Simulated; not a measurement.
# Tb2C2I6H6, PBE: a self-consistent calculation at fixed positions

Program: an electronic-structure code (development build), plane waves with its own PAW datasets. The cell is a known structure type with other elements put in, at an estimated volume. It was generated, and needn't be a real material.

## Input

Lengths are in Å, energies in eV and positions fractional. Keys for the starting density, mixing and convergence are left out.

```yaml
crystal:
  lattice:
    - [3.579366, 6.199651, 0.0]
    - [-3.57938, 6.199651, 0.0]
    - [0.0, 0.0, 9.078935]
  atoms:
    - { symbol: Tb, position: [0.0, 0.0, 0.0] }
    - { symbol: Tb, position: [0.0, 0.0, 0.5] }
    - { symbol: C, position: [0.33333, 0.33334, 0.25] }
    - { symbol: C, position: [0.66667, 0.66666, 0.75] }
    - { symbol: I, position: [0.3174, 0.0806, 0.25] }
    - { symbol: I, position: [0.9194, 0.398, 0.75] }
    - { symbol: I, position: [0.602, 0.3174, 0.25] }
    - { symbol: I, position: [0.6826, 0.9194, 0.75] }
    - { symbol: I, position: [0.0806, 0.602, 0.25] }
    - { symbol: I, position: [0.398, 0.6826, 0.75] }
    - { symbol: H, position: [0.5294, 0.9097, 0.25] }
    - { symbol: H, position: [0.0903, 0.4391, 0.75] }
    - { symbol: H, position: [0.5609, 0.5294, 0.25] }
    - { symbol: H, position: [0.4706, 0.0903, 0.75] }
    - { symbol: H, position: [0.9097, 0.5609, 0.25] }
    - { symbol: H, position: [0.4391, 0.4706, 0.75] }
kpoints:
  mp_grid: { grid: [3, 3, 2], shift: [0.0, 0.0, 0.5] }
magnetization:
  spin_polarized: false
scf:
  occupations: { method: gaussian, width: 0.0141 }
  lower_state_search: "off"
hamiltonian:
  pseudopotentials: { kind: paw }
  xc: pbe
basis:
  ecutwfc: 420
```

## Result

- Free energy: -65517.1907 eV per cell, -4094.8244 eV per atom (its zero depends on the PAW datasets)
- Energy extrapolated to zero smearing: -65517.1868 eV per cell
- Valence electrons: 154
- k-points at the start of the run: 3
- Spin: not polarised

Electrons near each atom are the smooth valence density's integral over a sphere (radii in Å: Tb 1.40, C 1.06, I 1.40, H 0.66). The spheres may overlap, only waves up to 11 Å⁻¹ are summed, and the values aren't ionic charges.

| Atom | Electrons |
|---|---|
| Tb 1 | 16.85 |
| Tb 2 | 16.85 |
| C 3 | 4.61 |
| C 4 | 4.61 |
| I 5 | 15.69 |
| I 6 | 15.69 |
| I 7 | 15.69 |
| I 8 | 15.69 |
| I 9 | 15.69 |
| I 10 | 15.69 |
| H 11 | 0.87 |
| H 12 | 0.87 |
| H 13 | 0.87 |
| H 14 | 0.87 |
| H 15 | 0.87 |
| H 16 | 0.87 |

Long-wave Fourier components of the smooth valence density, as its integral over the cell times exp(-iG·r), in electrons:

| h k l | d, Å | Re | Im |
|---|---|---|---|
| 0 1 0 | 6.200 | 17.7 | 0.00 |
| 1 0 0 | 6.200 | 17.7 | 0.00 |
| 1 1 0 | 6.200 | 17.7 | 0.00 |
| 0 1 1 | 5.120 | -26.0 | 0.00 |
| 0 1 -1 | 5.120 | 26.0 | 0.00 |
| 1 0 1 | 5.120 | -26.0 | 0.00 |
| 1 0 -1 | 5.120 | 26.0 | 0.00 |
| 1 1 1 | 5.120 | 26.0 | 0.00 |
| 1 1 -1 | 5.120 | -26.0 | 0.00 |
| 0 0 2 | 4.540 | -60.5 | 0.00 |
| 0 1 2 | 3.663 | 38.6 | 0.00 |
| 0 1 -2 | 3.663 | 38.6 | 0.00 |
| 1 0 2 | 3.663 | 38.6 | 0.00 |
| 1 0 -2 | 3.663 | 38.6 | 0.00 |

This state isn't known to be the ground state.
